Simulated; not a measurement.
# Sb2Mn4Na6O12, r2SCAN: a self-consistent calculation at fixed positions

Program: an electronic-structure code (development build), plane waves with its own PAW datasets. The cell is a known structure type with other elements put in, at an estimated volume. It was generated, and needn't be a real material.

## Input

Lengths are in Å, energies in eV and positions fractional. Keys for the starting density, mixing and convergence are left out.

```yaml
crystal:
  lattice:
    - [4.528337, 4.696157, -5.474164]
    - [2.713687, -4.696157, 0.0]
    - [0.899037, 4.696157, 5.474164]
  atoms:
    - { symbol: Sb, position: [0.0, 0.0, 0.0] }
    - { symbol: Sb, position: [0.5, 0.0, 0.5] }
    - { symbol: Mn, position: [0.33375, 0.3325, 0.33375], spin: 4.5 }
    - { symbol: Mn, position: [0.83375, 0.3325, 0.83375], spin: 4.5 }
    - { symbol: Mn, position: [0.16625, 0.6675, 0.16625], spin: -4.5 }
    - { symbol: Mn, position: [0.66625, 0.6675, 0.66625], spin: -4.5 }
    - { symbol: Na, position: [0.0, 0.5, 0.5] }
    - { symbol: Na, position: [0.5, 0.5, 0.0] }
    - { symbol: Na, position: [0.16575, 0.1685, 0.66575] }
    - { symbol: Na, position: [0.66575, 0.1685, 0.16575] }
    - { symbol: Na, position: [0.33425, 0.8315, 0.83425] }
    - { symbol: Na, position: [0.83425, 0.8315, 0.33425] }
    - { symbol: O, position: [0.4144, 0.9303, 0.2041] }
    - { symbol: O, position: [0.9144, 0.9303, 0.7041] }
    - { symbol: O, position: [0.4297, 0.3815, 0.64] }
    - { symbol: O, position: [0.9297, 0.3815, 0.14] }
    - { symbol: O, position: [0.0856, 0.0697, 0.2959] }
    - { symbol: O, position: [0.5856, 0.0697, 0.7959] }
    - { symbol: O, position: [0.0703, 0.6185, 0.86] }
    - { symbol: O, position: [0.5703, 0.6185, 0.36] }
    - { symbol: O, position: [0.2765, 0.7499, 0.4734] }
    - { symbol: O, position: [0.7765, 0.7499, 0.9734] }
    - { symbol: O, position: [0.2235, 0.2501, 0.0266] }
    - { symbol: O, position: [0.7235, 0.2501, 0.5266] }
kpoints:
  mp_grid: { grid: [3, 4, 3], shift: [0.0, 0.5, 0.5] }
magnetization:
  spin_polarized: true
scf:
  occupations: { method: fermi_dirac }
hamiltonian:
  pseudopotentials: { kind: paw }
  xc: r2scan
basis:
  ecutwfc: 500
```

## Result

- Free energy: -44382.5919 eV per cell, -1849.2747 eV per atom (its zero depends on the PAW datasets)
- Energy extrapolated to zero smearing: -44382.5902 eV per cell
- Valence electrons: 216
- k-points at the start of the run: 18
- Spin: collinear

Electrons near each atom are the smooth valence density's integral over a sphere (radii in Å: Sb 1.40, Mn 1.40, Na 1.40, O 0.95). The spheres may overlap, only waves up to 11 Å⁻¹ are summed, and the values aren't ionic charges. The spin moments are the program's own, from other spheres that don't overlap.

| Atom | Electrons | Spin moment, μB |
|---|---|---|
| Sb 1 | 13.69 | 0.00 |
| Sb 2 | 13.69 | 0.00 |
| Mn 3 | 14.28 | 4.16 |
| Mn 4 | 14.28 | 4.16 |
| Mn 5 | 14.28 | -4.16 |
| Mn 6 | 14.28 | -4.16 |
| Na 7 | 8.46 | 0.00 |
| Na 8 | 8.46 | 0.00 |
| Na 9 | 8.44 | 0.00 |
| Na 10 | 8.44 | 0.00 |
| Na 11 | 8.44 | 0.00 |
| Na 12 | 8.44 | 0.00 |
| O 13 | 5.74 | 0.00 |
| O 14 | 5.74 | 0.00 |
| O 15 | 5.74 | 0.00 |
| O 16 | 5.74 | 0.00 |
| O 17 | 5.74 | 0.00 |
| O 18 | 5.74 | 0.00 |
| O 19 | 5.74 | 0.00 |
| O 20 | 5.74 | 0.00 |
| O 21 | 5.75 | 0.00 |
| O 22 | 5.75 | 0.00 |
| O 23 | 5.75 | 0.00 |
| O 24 | 5.75 | 0.00 |

Long-wave Fourier components of the smooth valence density, as its integral over the cell times exp(-iG·r), in electrons:

| h k l | d, Å | Re | Im |
|---|---|---|---|
| 1 0 -1 | 5.474 | 47.3 | 0.00 |
| 1 -1 1 | 4.696 | 2.06 | 0.00 |
| 0 1 0 | 4.517 | 1.29 | 0.00 |
| 1 0 1 | 4.517 | 1.29 | 0.00 |
| 1 1 -1 | 4.080 | 1.37 | 0.00 |
| 2 0 0 | 4.080 | 1.37 | 0.00 |
| 0 1 -2 | 3.564 | -0.08 | 0.00 |
| 2 -1 0 | 3.564 | -0.08 | 0.00 |
| 0 0 2 | 3.091 | -4.43 | 0.00 |
| 1 -1 -1 | 3.091 | -4.43 | 0.00 |
| 2 0 -2 | 2.737 | 50.3 | 0.00 |
| 2 1 -2 | 2.693 | -7.71 | 0.00 |
| 3 0 -1 | 2.693 | -7.71 | 0.00 |
| 2 1 0 | 2.678 | 12.8 | 0.00 |

This state isn't known to be the ground state.
